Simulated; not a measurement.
# IrCd2SmNa2O6, r2SCAN: a self-consistent calculation at fixed positions

Program: an electronic-structure code (development build), plane waves with its own PAW datasets. The cell is a crystal's, with a point defect. It was generated, and needn't be a real material.

## Input

Lengths are in Å, energies in eV and positions fractional. Keys for the starting density, mixing and convergence are left out.

```yaml
crystal:
  lattice:
    - [2.745941, 4.929246, -0.08092]
    - [2.840289, -4.983861, 0.032659]
    - [1.960349, 0.043365, -5.454308]
  atoms:
    - { symbol: Ir, position: [0.962678, 0.985595, 0.021651] }
    - { symbol: Cd, position: [0.696441, 0.348183, 0.98407] }
    - { symbol: Cd, position: [0.321091, 0.655393, 0.015052] }
    - { symbol: Sm, position: [0.495886, 0.485252, 0.47272] }
    - { symbol: Na, position: [0.83634, 0.17978, 0.495305] }
    - { symbol: Na, position: [0.189429, 0.842276, 0.496725] }
    - { symbol: O, position: [0.656485, 0.932801, 0.186705] }
    - { symbol: O, position: [0.0536, 0.339269, 0.813679] }
    - { symbol: O, position: [0.312671, 0.030254, 0.794809] }
    - { symbol: O, position: [0.915923, 0.626082, 0.239705] }
    - { symbol: O, position: [0.793675, 0.771671, 0.771441] }
    - { symbol: O, position: [0.219073, 0.223254, 0.208417] }
kpoints:
  mp_grid: { grid: [4, 4, 4], shift: [0.0, 0.0, 0.5] }
magnetization:
  spin_polarized: false
scf:
  occupations: { method: fermi_dirac, width: 0.0333 }
  lower_state_search: standard
hamiltonian:
  pseudopotentials: { kind: paw }
  xc: r2scan
basis:
  ecutwfc: 500
```

## Result

- Free energy: -43127.6324 eV per cell, -3593.9694 eV per atom (its zero depends on the PAW datasets)
- Energy extrapolated to zero smearing: -43127.6053 eV per cell
- Valence electrons: 127
- k-points at the start of the run: 32
- Spin: not polarised

Electrons near each atom are the smooth valence density's integral over a sphere (radii in Å: Ir 1.40, Cd 1.40, Sm 1.40, Na 1.40, O 0.95). The spheres may overlap, only waves up to 11 Å⁻¹ are summed, and the values aren't ionic charges.

| Atom | Electrons |
|---|---|
| Ir 1 | 17.27 |
| Cd 2 | 18.84 |
| Cd 3 | 18.80 |
| Sm 4 | 13.86 |
| Na 5 | 8.42 |
| Na 6 | 8.52 |
| O 7 | 6.04 |
| O 8 | 5.78 |
| O 9 | 5.69 |
| O 10 | 5.74 |
| O 11 | 5.65 |
| O 12 | 5.70 |

Long-wave Fourier components of the smooth valence density, as its integral over the cell times exp(-iG·r), in electrons:

| h k l | d, Å | Re | Im |
|---|---|---|---|
| 0 0 1 | 5.436 | 28.6 | -4.37 |
| 1 -1 0 | 4.955 | 4.99 | 1.38 |
| 0 1 0 | 4.682 | -4.83 | 0.30 |
| 1 0 0 | 4.583 | 2.40 | 3.17 |
| 0 1 1 | 4.227 | 3.35 | 2.84 |
| 1 0 1 | 4.216 | 5.81 | 4.97 |
| 1 -1 1 | 3.705 | -2.89 | 1.83 |
| 1 -1 -1 | 3.620 | -9.55 | 8.15 |
| 0 1 -1 | 3.117 | -4.12 | -0.35 |
| 1 0 -1 | 3.062 | 2.34 | 1.67 |
| 1 -2 0 | 2.828 | 10.3 | 0.58 |
| 1 1 1 | 2.764 | 14.4 | 0.25 |
| 2 -1 0 | 2.762 | 10.3 | 1.72 |
| 1 0 2 | 2.746 | -9.36 | -0.25 |

This state isn't known to be the ground state.
